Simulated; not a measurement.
# ScC, PBE: a self-consistent calculation at fixed positions

Program: an electronic-structure code (development build), plane waves with its own PAW datasets. The system is an isolated atom, molecule or cluster in a periodic box.

## Input

Lengths are in Å, energies in eV and positions fractional. Keys for the starting density, mixing and convergence are left out.

```yaml
crystal:
  lattice:
    - [10.673735, 0.0, 0.0]
    - [0.0, 10.673735, 0.0]
    - [0.0, 0.0, 10.673735]
  atoms:
    - { symbol: Sc, position: [0.5, 0.5, 0.34823396], spin: 1.5 }
    - { symbol: C, position: [0.5, 0.5, 0.65176604], spin: 1.5 }
kpoints:
  mp_grid: { grid: [1, 1, 1], shift: [0.0, 0.0, 0.0] }
magnetization:
  spin_polarized: true
scf:
  occupations: { method: fermi_dirac }
hamiltonian:
  pseudopotentials: { kind: paw }
  xc: pbe
basis:
  ecutwfc: 420
```

## Result

- Free energy: -2376.3090 eV per cell, -1188.1545 eV per atom (its zero depends on the PAW datasets)
- Energy extrapolated to zero smearing: -2376.2312 eV per cell
- Valence electrons: 15
- k-points at the start of the run: 1
- Spin: collinear
- Total spin moment of the cell: about 0.8 μB

Electrons near each atom are the smooth valence density's integral over a sphere (radii in Å: Sc 1.40, C 1.06). The spheres may overlap, only waves up to 11 Å⁻¹ are summed, and the values aren't ionic charges. The spin moments are the program's own, from other spheres that don't overlap.

| Atom | Electrons | Spin moment, μB |
|---|---|---|
| Sc 1 | 9.24 | -1.00 |
| C 2 | 3.00 | 2.00 |

Long-wave Fourier components of the smooth valence density, as its integral over the cell times exp(-iG·r), in electrons:

| h k l | d, Å | Re | Im |
|---|---|---|---|
| 0 0 1 | 10.674 | -8.23 | -4.80 |
| 0 1 0 | 10.674 | -14.1 | 0.00 |
| 1 0 0 | 10.674 | -14.1 | 0.00 |
| 0 1 1 | 7.548 | 7.79 | 4.59 |
| 0 1 -1 | 7.548 | 7.79 | -4.59 |
| 1 0 1 | 7.548 | 7.79 | 4.59 |
| 1 0 -1 | 7.548 | 7.79 | -4.59 |
| 1 1 0 | 7.548 | 13.4 | 0.00 |
| 1 -1 0 | 7.548 | 13.4 | 0.00 |
| 1 1 1 | 6.162 | -7.40 | -4.40 |
| 1 1 -1 | 6.162 | -7.40 | 4.40 |
| 1 -1 1 | 6.162 | -7.40 | -4.40 |
| 1 -1 -1 | 6.162 | -7.40 | 4.40 |
| 0 0 2 | 5.337 | -3.95 | 4.87 |

This state isn't known to be the ground state.
